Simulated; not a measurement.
# YbS2Rb, PBE: a self-consistent calculation at fixed positions

Program: an electronic-structure code (development build), plane waves with its own PAW datasets. The cell is strained, with displaced atoms. It was generated, and needn't be a real material.

## Input

Lengths are in Å, energies in eV and positions fractional. Keys for the starting density, mixing and convergence are left out.

```yaml
crystal:
  lattice:
    - [2.033899, 3.622812, -0.059918]
    - [-1.987657, 3.596115, 0.008053]
    - [-0.14438, -2.463124, 7.449338]
  atoms:
    - { symbol: Yb, position: [0.480902, 0.561209, 0.52316] }
    - { symbol: S, position: [0.259147, 0.248177, 0.714926] }
    - { symbol: S, position: [0.843595, 0.710556, 0.299491] }
    - { symbol: Rb, position: [0.959963, 0.959276, 0.009331] }
kpoints:
  mp_grid: { grid: [5, 5, 3], shift: [0.0, 0.0, 0.5] }
magnetization:
  spin_polarized: true
scf:
  occupations: { method: methfessel_paxton, width: 0.0808 }
hamiltonian:
  pseudopotentials: { kind: paw }
  xc: pbe
basis:
  ecutwfc: 420
```

## Result

- Free energy: -18872.2044 eV per cell, -4718.0511 eV per atom (its zero depends on the PAW datasets)
- Energy extrapolated to zero smearing: -18872.2048 eV per cell
- Valence electrons: 45
- k-points at the start of the run: 38
- Spin: collinear
- Total spin moment of the cell: about 0.9 μB

Electrons near each atom are the smooth valence density's integral over a sphere (radii in Å: Yb 1.40, S 1.32, Rb 1.40). The spheres may overlap, only waves up to 11 Å⁻¹ are summed, and the values aren't ionic charges. The spin moments are the program's own, from other spheres that don't overlap.

| Atom | Electrons | Spin moment, μB |
|---|---|---|
| Yb 1 | 21.96 | 0.56 |
| S 2 | 5.37 | 0.10 |
| S 3 | 5.31 | 0.14 |
| Rb 4 | 7.52 | 0.01 |

Long-wave Fourier components of the smooth valence density, as the integral over the cell of the density times exp(-iG·r), in electrons:

| h k l | d, Å | Re | Im |
|---|---|---|---|
| 0 0 1 | 7.428 | -17.0 | 2.87 |
| 0 0 2 | 3.714 | 16.4 | -5.29 |
| 1 1 -1 | 3.571 | -12.7 | 4.76 |
| 1 0 0 | 3.467 | -11.0 | -1.49 |
| 0 1 0 | 3.463 | -12.3 | 7.77 |
| 1 1 0 | 3.419 | 14.8 | -0.96 |
| 1 0 -1 | 3.402 | 15.2 | 7.90 |
| 0 1 -1 | 3.312 | 15.5 | -3.68 |
| 1 1 -2 | 3.049 | 25.1 | 2.39 |
| 0 1 1 | 2.990 | 23.5 | -6.98 |
| 1 0 1 | 2.934 | 24.2 | -1.23 |
| 1 0 -2 | 2.819 | -9.64 | -5.24 |
| 1 1 1 | 2.785 | -9.09 | 7.41 |
| 0 1 -2 | 2.720 | -9.36 | 3.39 |

This state isn't known to be the ground state.
